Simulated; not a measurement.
# Ag2Cd4Ga2Se8, revPBE: a self-consistent calculation at fixed positions

Program: an electronic-structure code (development build), plane waves with its own PAW datasets. The cell is a known structure type with other elements put in, at an estimated volume, with no exact symmetry. It was generated, and needn't be a real material.

## Input

Lengths are in Å, energies in eV and positions fractional. Keys for the starting density, mixing and convergence are left out.

```yaml
crystal:
  lattice:
    - [8.32058927, -0.02822728, -0.00129825]
    - [-0.02406501, 7.13379897, -0.04341555]
    - [-0.00105293, -0.0413006, 6.81769609]
  atoms:
    - { symbol: Ag, position: [0.992943, 0.350871, 0.522085] }
    - { symbol: Ag, position: [0.47209, 0.667859, 0.019002] }
    - { symbol: Cd, position: [0.243437, 0.849771, 0.526047] }
    - { symbol: Cd, position: [0.213362, 0.198722, 0.977932] }
    - { symbol: Cd, position: [0.754668, 0.774078, 0.505975] }
    - { symbol: Cd, position: [0.759355, 0.160555, 0.013274] }
    - { symbol: Ga, position: [0.50837, 0.312009, 0.51289] }
    - { symbol: Ga, position: [0.99592, 0.677653, 0.047567] }
    - { symbol: Se, position: [0.261173, 0.154777, 0.390863] }
    - { symbol: Se, position: [0.253697, 0.813792, 0.914709] }
    - { symbol: Se, position: [0.741736, 0.161031, 0.393389] }
    - { symbol: Se, position: [0.781515, 0.830234, 0.904352] }
    - { symbol: Se, position: [0.995875, 0.675795, 0.400882] }
    - { symbol: Se, position: [0.51213, 0.338698, 0.857435] }
    - { symbol: Se, position: [0.489419, 0.633129, 0.348551] }
    - { symbol: Se, position: [0.979306, 0.399354, 0.849461] }
kpoints:
  mp_grid: { grid: [2, 3, 3], shift: [0.0, 0.0, 0.5] }
magnetization:
  spin_polarized: false
scf:
  occupations: { method: fermi_dirac }
  lower_state_search: "off"
hamiltonian:
  pseudopotentials: { kind: paw }
  xc: revpbe
basis:
  ecutwfc: 420
```

## Result

- Free energy: -99599.4240 eV per cell, -6224.9640 eV per atom (its zero depends on the PAW datasets)
- Energy extrapolated to zero smearing: -99599.4236 eV per cell
- Valence electrons: 272
- k-points at the start of the run: 10
- Spin: not polarised

Electrons near each atom are the smooth valence density's integral over a sphere (radii in Å: Ag 1.40, Cd 1.40, Ga 1.40, Se 1.40). The spheres may overlap, only waves up to 11 Å⁻¹ are summed, and the values aren't ionic charges.

| Atom | Electrons |
|---|---|
| Ag 1 | 18.28 |
| Ag 2 | 18.45 |
| Cd 3 | 18.85 |
| Cd 4 | 18.62 |
| Cd 5 | 18.89 |
| Cd 6 | 18.82 |
| Ga 7 | 12.12 |
| Ga 8 | 12.19 |
| Se 9 | 15.15 |
| Se 10 | 15.30 |
| Se 11 | 15.12 |
| Se 12 | 15.17 |
| Se 13 | 15.44 |
| Se 14 | 15.12 |
| Se 15 | 15.23 |
| Se 16 | 15.31 |

Long-wave Fourier components of the smooth valence density, as its integral over the cell times exp(-iG·r), in electrons:

| h k l | d, Å | Re | Im |
|---|---|---|---|
| 1 0 0 | 8.320 | 7.62 | 1.32 |
| 0 1 0 | 7.133 | -6.84 | 5.56 |
| 0 0 1 | 6.817 | -1.25 | 2.70 |
| 1 -1 0 | 5.434 | -3.06 | -2.76 |
| 1 1 0 | 5.397 | 1.88 | -5.01 |
| 1 0 -1 | 5.274 | -9.20 | -9.10 |
| 1 0 1 | 5.272 | -5.35 | 4.22 |
| 0 1 -1 | 4.959 | -8.03 | 0.91 |
| 0 1 1 | 4.899 | 9.61 | -7.26 |
| 1 -1 1 | 4.268 | 9.03 | 14.5 |
| 1 1 -1 | 4.251 | 11.0 | 11.0 |
| 1 -1 -1 | 4.231 | -1.02 | 24.3 |
| 1 1 1 | 4.213 | 15.4 | -2.24 |
| 2 0 0 | 4.160 | -11.4 | 10.2 |

This state isn't known to be the ground state.
